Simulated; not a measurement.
# ErSe2Rb, r2SCAN: a self-consistent calculation at fixed positions

Program: an electronic-structure code (development build), plane waves with its own PAW datasets. The cell is a known structure type with other elements put in, at an estimated volume. It was generated, and needn't be a real material.

## Input

Lengths are in Å, energies in eV and positions fractional. Keys for the starting density, mixing and convergence are left out.

```yaml
crystal:
  lattice:
    - [2.101748, 3.640333, 0.0]
    - [-2.101748, 3.640333, 0.0]
    - [-2.101748, 1.213441, 7.773308]
  atoms:
    - { symbol: Er, position: [0.5, 0.0, 0.5] }
    - { symbol: Se, position: [0.2319, 0.5362, 0.6957] }
    - { symbol: Se, position: [0.7681, 0.4638, 0.3043] }
    - { symbol: Rb, position: [0.0, 0.0, 0.0] }
kpoints:
  mp_grid: { grid: [5, 5, 3], shift: [0.0, 0.0, 0.5] }
magnetization:
  spin_polarized: false
scf:
  occupations: { method: fermi_dirac, width: 0.0148 }
  lower_state_search: standard
hamiltonian:
  pseudopotentials: { kind: paw }
  xc: r2scan
basis:
  ecutwfc: 500
```

## Result

- Free energy: -26338.0301 eV per cell, -6584.5075 eV per atom (its zero depends on the PAW datasets)
- Energy extrapolated to zero smearing: -26338.0183 eV per cell
- Valence electrons: 63
- k-points at the start of the run: 24
- Spin: not polarised

Electrons near each atom are the smooth valence density's integral over a sphere (radii in Å: Er 1.40, Se 1.40, Rb 1.40). The spheres may overlap, only waves up to 11 Å⁻¹ are summed, and the values aren't ionic charges.

| Atom | Electrons |
|---|---|
| Er 1 | 19.87 |
| Se 2 | 15.13 |
| Se 3 | 15.13 |
| Rb 4 | 7.46 |

Long-wave Fourier components of the smooth valence density, as its integral over the cell times exp(-iG·r), in electrons:

| h k l | d, Å | Re | Im |
|---|---|---|---|
| 0 0 1 | 7.773 | -22.6 | 0.00 |
| 0 0 2 | 3.887 | 2.38 | 0.00 |
| 0 1 1 | 3.597 | -8.11 | 0.00 |
| 1 0 0 | 3.597 | -8.13 | 0.00 |
| 1 1 0 | 3.597 | -8.13 | 0.00 |
| 1 0 -1 | 3.475 | -2.64 | 0.00 |
| 1 1 1 | 3.475 | -2.64 | 0.00 |
| 0 1 0 | 3.475 | -2.62 | 0.00 |
| 0 1 2 | 3.088 | 39.1 | 0.00 |
| 1 0 1 | 3.088 | 39.1 | 0.00 |
| 1 1 -1 | 3.088 | 39.1 | 0.00 |
| 1 0 -2 | 2.870 | 1.29 | 0.00 |
| 0 1 -1 | 2.870 | 1.29 | 0.00 |
| 1 1 2 | 2.870 | 1.29 | 0.00 |

This state isn't known to be the ground state.
